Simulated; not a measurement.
# Al3Y3Ge2Ni, PBE: a self-consistent calculation at fixed positions

Program: an electronic-structure code (development build), plane waves with its own PAW datasets. The cell is strained, with displaced atoms. It was generated, and needn't be a real material.

## Input

Lengths are in Å, energies in eV and positions fractional. Keys for the starting density, mixing and convergence are left out.

```yaml
crystal:
  lattice:
    - [3.365614, 5.857347, -0.02532]
    - [-3.269416, 5.801807, -0.106007]
    - [0.048269, -0.045358, 4.005077]
  atoms:
    - { symbol: Al, position: [0.252754, 0.793657, 0.54959] }
    - { symbol: Al, position: [0.77483, 0.984165, 0.523884] }
    - { symbol: Al, position: [0.952489, 0.231038, 0.550825] }
    - { symbol: "Y", position: [0.592215, 0.407947, 0.981826] }
    - { symbol: "Y", position: [0.410738, 0.004972, 0.983568] }
    - { symbol: "Y", position: [0.989392, 0.570646, 0.006692] }
    - { symbol: Ge, position: [0.386726, 0.331953, 0.53856] }
    - { symbol: Ge, position: [0.650451, 0.656445, 0.483753] }
    - { symbol: Ni, position: [0.939563, 0.019101, 0.044613] }
kpoints:
  mp_grid: { grid: [3, 3, 5], shift: [0.5, 0.0, 0.0] }
magnetization:
  spin_polarized: false
scf:
  occupations: { method: fermi_dirac }
  lower_state_search: "off"
hamiltonian:
  pseudopotentials: { kind: paw }
  xc: pbe
basis:
  ecutwfc: 420
```

## Result

- Free energy: -27591.5793 eV per cell, -3065.7310 eV per atom (its zero depends on the PAW datasets)
- Energy extrapolated to zero smearing: -27591.5257 eV per cell
- Valence electrons: 88
- k-points at the start of the run: 23
- Spin: not polarised

Electrons near each atom are the smooth valence density's integral over a sphere (radii in Å: Al 1.40, Y 1.40, Ge 1.40, Ni 1.38). The spheres may overlap, only waves up to 11 Å⁻¹ are summed, and the values aren't ionic charges.

| Atom | Electrons |
|---|---|
| Al 1 | 2.34 |
| Al 2 | 2.58 |
| Al 3 | 2.49 |
| Y 4 | 9.44 |
| Y 5 | 9.09 |
| Y 6 | 9.02 |
| Ge 7 | 13.38 |
| Ge 8 | 13.49 |
| Ni 9 | 18.02 |

Long-wave Fourier components of the smooth valence density, as its integral over the cell times exp(-iG·r), in electrons:

| h k l | d, Å | Re | Im |
|---|---|---|---|
| 1 1 0 | 5.828 | 5.23 | 3.21 |
| 1 0 0 | 5.808 | -5.24 | 9.45 |
| 0 1 0 | 5.723 | -0.28 | -3.69 |
| 0 0 1 | 4.003 | 10.2 | -0.45 |
| 2 1 0 | 3.378 | 21.3 | 14.3 |
| 1 1 -1 | 3.336 | 15.0 | 5.89 |
| 0 1 -1 | 3.332 | 15.7 | 1.72 |
| 1 2 0 | 3.328 | 27.7 | -8.31 |
| 1 -1 0 | 3.316 | 24.3 | -6.53 |
| 1 0 1 | 3.312 | 25.4 | -2.42 |
| 1 0 -1 | 3.281 | 17.4 | 9.62 |
| 1 1 1 | 3.265 | 11.4 | -0.56 |
| 0 1 1 | 3.232 | 21.7 | -6.38 |
| 2 2 0 | 2.914 | 6.45 | 9.67 |

This state isn't known to be the ground state.
